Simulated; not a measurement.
# Dy2As4Cu2, a composed functional +U: a self-consistent calculation at fixed positions

Program: an electronic-structure code (development build), plane waves with its own PAW datasets. The cell is strained, with displaced atoms. It was generated, and needn't be a real material.

## Input

Lengths are in Å, energies in eV and positions fractional. Keys for the starting density, mixing and convergence are left out.

```yaml
crystal:
  lattice:
    - [3.830644, 0.003076, -0.010537]
    - [0.003076, 3.951578, -0.003294]
    - [-0.026714, -0.008351, 9.812216]
  atoms:
    - { symbol: Dy, position: [0.240468, 0.267763, 0.215833] }
    - { symbol: Dy, position: [0.768331, 0.81231, 0.759531] }
    - { symbol: As, position: [0.782727, 0.167576, 0.013856] }
    - { symbol: As, position: [0.230864, 0.734769, 0.020893] }
    - { symbol: As, position: [0.753194, 0.772813, 0.320489] }
    - { symbol: As, position: [0.304294, 0.279171, 0.692335] }
    - { symbol: Cu, position: [0.655579, 0.245776, 0.494235] }
    - { symbol: Cu, position: [0.258665, 0.766796, 0.511586] }
kpoints:
  mp_grid: { grid: [5, 5, 2], shift: [0.0, 0.0, 0.0] }
magnetization:
  spin_polarized: false
scf:
  occupations: { method: fermi_dirac, width: 0.0332 }
hamiltonian:
  pseudopotentials: { kind: paw }
  xc:
    exchange: { pbe: { weight: 1.0, kappa: 0.711, mu: 0.1711 } }
    correlation: lyp
  hubbard:
    projectors: all-electron-ortho-atomic
    sites:
      - { species: Cu, l: d, u_eff: 3.47 }
      - { species: Dy, l: f, u_eff: 4.1 }
basis:
  ecutwfc: 420
```

## Result

- Free energy: -53592.0674 eV per cell, -6699.0084 eV per atom (its zero depends on the PAW datasets)
- Energy extrapolated to zero smearing: -53592.0566 eV per cell
- Valence electrons: 138
- k-points at the start of the run: 26
- Spin: not polarised

Electrons near each atom are the smooth valence density's integral over a sphere (radii in Å: Dy 1.40, As 1.40, Cu 1.40). The spheres may overlap, only waves up to 11 Å⁻¹ are summed, and the values aren't ionic charges.

| Atom | Electrons |
|---|---|
| Dy 1 | 18.14 |
| Dy 2 | 18.06 |
| As 3 | 14.22 |
| As 4 | 14.21 |
| As 5 | 14.19 |
| As 6 | 14.30 |
| Cu 7 | 18.64 |
| Cu 8 | 18.56 |

Eigenvalues of the Hubbard occupation matrices (for one spin):

- Dy 1 4f: 0.01 0.01 0.82 0.99 0.99 0.99 0.99
- Dy 2 4f: 0.01 0.01 0.82 0.99 0.99 0.99 1.00
- Cu 7 3d: 0.97 0.97 0.99 0.99 0.99
- Cu 8 3d: 0.97 0.98 0.98 0.99 0.99

Long-wave Fourier components of the smooth valence density, as its integral over the cell times exp(-iG·r), in electrons:

| h k l | d, Å | Re | Im |
|---|---|---|---|
| 0 0 1 | 9.812 | -14.4 | -1.60 |
| 0 0 2 | 4.906 | 9.77 | -10.2 |
| 0 1 0 | 3.952 | 10.4 | 0.37 |
| 1 0 0 | 3.831 | -7.17 | -2.32 |
| 0 1 -1 | 3.668 | 10.2 | -5.10 |
| 0 1 1 | 3.663 | -5.26 | 1.75 |
| 1 0 -1 | 3.575 | 21.6 | 2.32 |
| 1 0 1 | 3.562 | 7.90 | -3.77 |
| 0 0 3 | 3.271 | -0.66 | -10.0 |
| 0 1 -2 | 3.080 | 19.9 | -0.92 |
| 0 1 2 | 3.075 | -14.2 | 4.62 |
| 1 0 -2 | 3.027 | 19.5 | -3.70 |
| 1 0 2 | 3.011 | -30.4 | -1.49 |
| 1 1 0 | 2.753 | 3.81 | 23.6 |

This state isn't known to be the ground state.
